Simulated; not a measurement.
# Cu3PdSn2S6, PBE with spin-orbit coupling: a self-consistent calculation at fixed positions

Program: an electronic-structure code (development build), plane waves with its own PAW datasets. The cell is a crystal's, with a point defect. It was generated, and needn't be a real material.

## Input

Lengths are in Å, energies in eV and positions fractional. Keys for the starting density, mixing and convergence are left out.

```yaml
crystal:
  lattice:
    - [3.400753, 5.853128, -0.101944]
    - [3.479481, -5.898597, 0.128384]
    - [2.274066, 0.110223, -6.212336]
  atoms:
    - { symbol: Cu, position: [0.085414, 0.92853, 0.944683] }
    - { symbol: Cu, position: [0.929424, 0.104694, 0.441239] }
    - { symbol: Pd, position: [0.786787, 0.259196, 0.960258] }
    - { symbol: Cu, position: [0.248234, 0.774305, 0.474231] }
    - { symbol: Sn, position: [0.413514, 0.597485, 0.954945] }
    - { symbol: Sn, position: [0.626252, 0.452857, 0.460743] }
    - { symbol: S, position: [0.824246, 0.029039, 0.854948] }
    - { symbol: S, position: [0.001763, 0.845027, 0.34365] }
    - { symbol: S, position: [0.654298, 0.119461, 0.32552] }
    - { symbol: S, position: [0.092285, 0.630275, 0.846637] }
    - { symbol: S, position: [0.46976, 0.27447, 0.846174] }
    - { symbol: S, position: [0.299936, 0.474545, 0.370904] }
kpoints:
  mp_grid: { grid: [3, 3, 3], shift: [0.0, 0.0, 0.5] }
magnetization:
  noncollinear: true
  spin_orbit: true
scf:
  occupations: { method: fermi_dirac, width: 0.0175 }
hamiltonian:
  pseudopotentials: { kind: paw_fr }
  xc: pbe
basis:
  ecutwfc: 420
```

## Result

- Free energy: -44317.8753 eV per cell, -3693.1563 eV per atom (its zero depends on the PAW datasets)
- Energy extrapolated to zero smearing: -44317.8740 eV per cell
- Valence electrons: 139
- k-points at the start of the run: 14
- Spin: spinor wavefunctions, with every site's spin moment under 0.01 μB

Electrons near each atom are the smooth valence density's integral over a sphere (radii in Å: Cu 1.40, Pd 1.40, Sn 1.40, S 1.32). The spheres may overlap, only waves up to 11 Å⁻¹ are summed, and the values aren't ionic charges.

| Atom | Electrons |
|---|---|
| Cu 1 | 18.58 |
| Cu 2 | 18.70 |
| Pd 3 | 18.06 |
| Cu 4 | 18.60 |
| Sn 5 | 12.15 |
| Sn 6 | 12.27 |
| S 7 | 5.95 |
| S 8 | 5.44 |
| S 9 | 5.45 |
| S 10 | 5.54 |
| S 11 | 5.40 |
| S 12 | 5.36 |

Long-wave Fourier components of the smooth valence density, as its integral over the cell times exp(-iG·r), in electrons:

| h k l | d, Å | Re | Im |
|---|---|---|---|
| 0 0 1 | 6.217 | -1.61 | 1.15 |
| 1 -1 0 | 5.872 | -6.76 | 1.52 |
| 0 1 0 | 5.729 | 13.0 | -0.39 |
| 1 0 0 | 5.604 | 18.6 | -1.21 |
| 1 0 1 | 5.020 | 3.97 | 4.95 |
| 0 1 1 | 4.970 | -0.26 | -8.27 |
| 1 -1 1 | 4.356 | 7.34 | -6.30 |
| 1 -1 -1 | 4.187 | -3.51 | -3.73 |
| 0 1 -1 | 3.722 | 1.55 | -4.69 |
| 1 0 -1 | 3.634 | -0.95 | 4.46 |
| 1 -2 0 | 3.389 | -8.06 | 2.17 |
| 1 1 1 | 3.379 | -3.60 | 3.59 |
| 2 -1 0 | 3.311 | -4.36 | 1.34 |
| 1 1 0 | 3.234 | 76.2 | 1.66 |

This state isn't known to be the ground state.
